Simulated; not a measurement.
# Sc3IrC4, HSE06: a self-consistent calculation at fixed positions

Program: an electronic-structure code (development build), plane waves with its own PAW datasets. The cell is a known structure type with other elements put in, at an estimated volume. It was generated, and needn't be a real material.

## Input

Lengths are in Å, energies in eV and positions fractional. Keys for the starting density, mixing and convergence are left out.

```yaml
crystal:
  lattice:
    - [0.0, 4.506096, 0.0]
    - [3.323461, 0.0, 0.0]
    - [1.661731, 2.253048, -6.215806]
  atoms:
    - { symbol: Sc, position: [0.5, 0.0, 0.0] }
    - { symbol: Sc, position: [0.19002, 0.19002, 0.61996] }
    - { symbol: Sc, position: [0.80998, 0.80998, 0.38004] }
    - { symbol: Ir, position: [0.0, 0.5, 0.0] }
    - { symbol: C, position: [0.5298, 0.3708, 0.2584] }
    - { symbol: C, position: [0.2118, 0.3708, 0.2584] }
    - { symbol: C, position: [0.4702, 0.6292, 0.7416] }
    - { symbol: C, position: [0.7882, 0.6292, 0.7416] }
kpoints:
  mp_grid: { grid: [3, 4, 2], shift: [0, 0, 0] }
magnetization:
  spin_polarized: false
scf:
  occupations: { method: fermi_dirac }
hamiltonian:
  pseudopotentials: { kind: paw }
  xc: hse06
basis:
  ecutwfc: 420
```

## Result

The hybrid ran on the mesh above. Its free energy and density were then corrected to a 4×6×3 mesh, by adding the change that a PBE run showed between the two meshes.

- Free energy: -19353.1642 eV per cell, -2419.1455 eV per atom (its zero depends on the PAW datasets)
- Valence electrons: 66
- k-points at the start of the run: 14
- Spin: not polarised

Electrons near each atom are the smooth valence density's integral over a sphere (radii in Å: Sc 1.40, Ir 1.40, C 1.06). The spheres may overlap, only waves up to 11 Å⁻¹ are summed, and the values aren't ionic charges.

| Atom | Electrons |
|---|---|
| Sc 1 | 9.91 |
| Sc 2 | 9.79 |
| Sc 3 | 9.79 |
| Ir 4 | 16.29 |
| C 5 | 4.15 |
| C 6 | 4.15 |
| C 7 | 4.15 |
| C 8 | 4.15 |

Long-wave Fourier components of the smooth valence density, as its integral over the cell times exp(-iG·r), in electrons:

| h k l | d, Å | Re | Im |
|---|---|---|---|
| 0 0 1 | 6.216 | 9.85 | 0.00 |
| 1 0 0 | 4.236 | 6.26 | 0.00 |
| 1 0 1 | 4.236 | 6.26 | 0.00 |
| 0 1 0 | 3.211 | -5.86 | 0.00 |
| 0 1 1 | 3.211 | -5.86 | 0.00 |
| 0 0 2 | 3.108 | 7.96 | 0.00 |
| 1 0 2 | 3.050 | -3.88 | 0.00 |
| 1 0 -1 | 3.050 | -3.88 | 0.00 |
| 1 1 1 | 2.675 | 1.47 | 0.00 |
| 1 -1 0 | 2.675 | 1.47 | 0.00 |
| 0 1 2 | 2.593 | -6.67 | 0.00 |
| 0 1 -1 | 2.593 | -6.67 | 0.00 |
| 1 1 2 | 2.457 | -20.9 | 0.00 |
| 1 -1 -1 | 2.457 | -20.9 | 0.00 |

This state isn't known to be the ground state.
